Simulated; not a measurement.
# Cd2Au2Se4Cs2, PBEsol: a self-consistent calculation at fixed positions

Program: an electronic-structure code (development build), plane waves with its own PAW datasets. The cell is a known structure type with other elements put in, then strained and with its atoms displaced. It was generated, and needn't be a real material.

## Input

Lengths are in Å, energies in eV and positions fractional. Keys for the starting density, mixing and convergence are left out.

```yaml
crystal:
  lattice:
    - [6.60706, -0.09852, 0.006597]
    - [3.408697, -7.162507, -0.042835]
    - [-0.006049, -0.039631, -6.075959]
  atoms:
    - { symbol: Cd, position: [0.73021, 0.01925, 0.507615] }
    - { symbol: Cd, position: [0.252083, 0.97787, 0.515385] }
    - { symbol: Au, position: [0.523885, 0.970358, 0.995934] }
    - { symbol: Au, position: [0.018079, 0.011092, 0.995037] }
    - { symbol: Se, position: [0.630644, 0.776848, 0.706092] }
    - { symbol: Se, position: [0.896002, 0.228741, 0.693352] }
    - { symbol: Se, position: [0.386753, 0.232989, 0.281282] }
    - { symbol: Se, position: [0.100219, 0.780035, 0.273229] }
    - { symbol: Cs, position: [0.244665, 0.495784, 0.778595] }
    - { symbol: Cs, position: [0.743648, 0.479198, 0.254233] }
kpoints:
  mp_grid: { grid: [3, 3, 3], shift: [0.0, 0.0, 0.0] }
magnetization:
  spin_polarized: false
scf:
  occupations: { method: fermi_dirac }
  lower_state_search: "off"
hamiltonian:
  pseudopotentials: { kind: paw }
  xc: pbesol
basis:
  ecutwfc: 420
```

## Result

- Free energy: -75256.8680 eV per cell, -7525.6868 eV per atom (its zero depends on the PAW datasets)
- Energy extrapolated to zero smearing: -75256.8680 eV per cell
- Valence electrons: 160
- k-points at the start of the run: 14
- Spin: not polarised

Electrons near each atom are the smooth valence density's integral over a sphere (radii in Å: Cd 1.40, Au 1.40, Se 1.40, Cs 1.40). The spheres may overlap, only waves up to 11 Å⁻¹ are summed, and the values aren't ionic charges.

| Atom | Electrons |
|---|---|
| Cd 1 | 18.85 |
| Cd 2 | 18.79 |
| Au 3 | 17.95 |
| Au 4 | 17.95 |
| Se 5 | 15.33 |
| Se 6 | 15.20 |
| Se 7 | 15.06 |
| Se 8 | 15.14 |
| Cs 9 | 6.68 |
| Cs 10 | 6.70 |

Long-wave Fourier components of the smooth valence density, as its integral over the cell times exp(-iG·r), in electrons:

| h k l | d, Å | Re | Im |
|---|---|---|---|
| 0 1 0 | 7.110 | 65.4 | 0.92 |
| 0 0 1 | 6.076 | -15.0 | 2.32 |
| 1 1 0 | 6.059 | 0.80 | -1.79 |
| 1 0 0 | 5.923 | -0.05 | 1.85 |
| 0 1 1 | 4.649 | -6.16 | 6.46 |
| 0 1 -1 | 4.590 | -4.08 | -0.02 |
| 1 1 1 | 4.298 | 22.1 | -3.07 |
| 1 1 -1 | 4.283 | -26.2 | 2.55 |
| 1 0 -1 | 4.257 | 23.4 | -3.77 |
| 1 0 1 | 4.226 | -20.4 | -2.23 |
| 1 2 0 | 3.906 | 3.12 | -7.22 |
| 1 -1 0 | 3.798 | -2.58 | 2.91 |
| 0 2 0 | 3.555 | 16.1 | 7.45 |
| 2 1 0 | 3.302 | 49.0 | -10.8 |

This state isn't known to be the ground state.
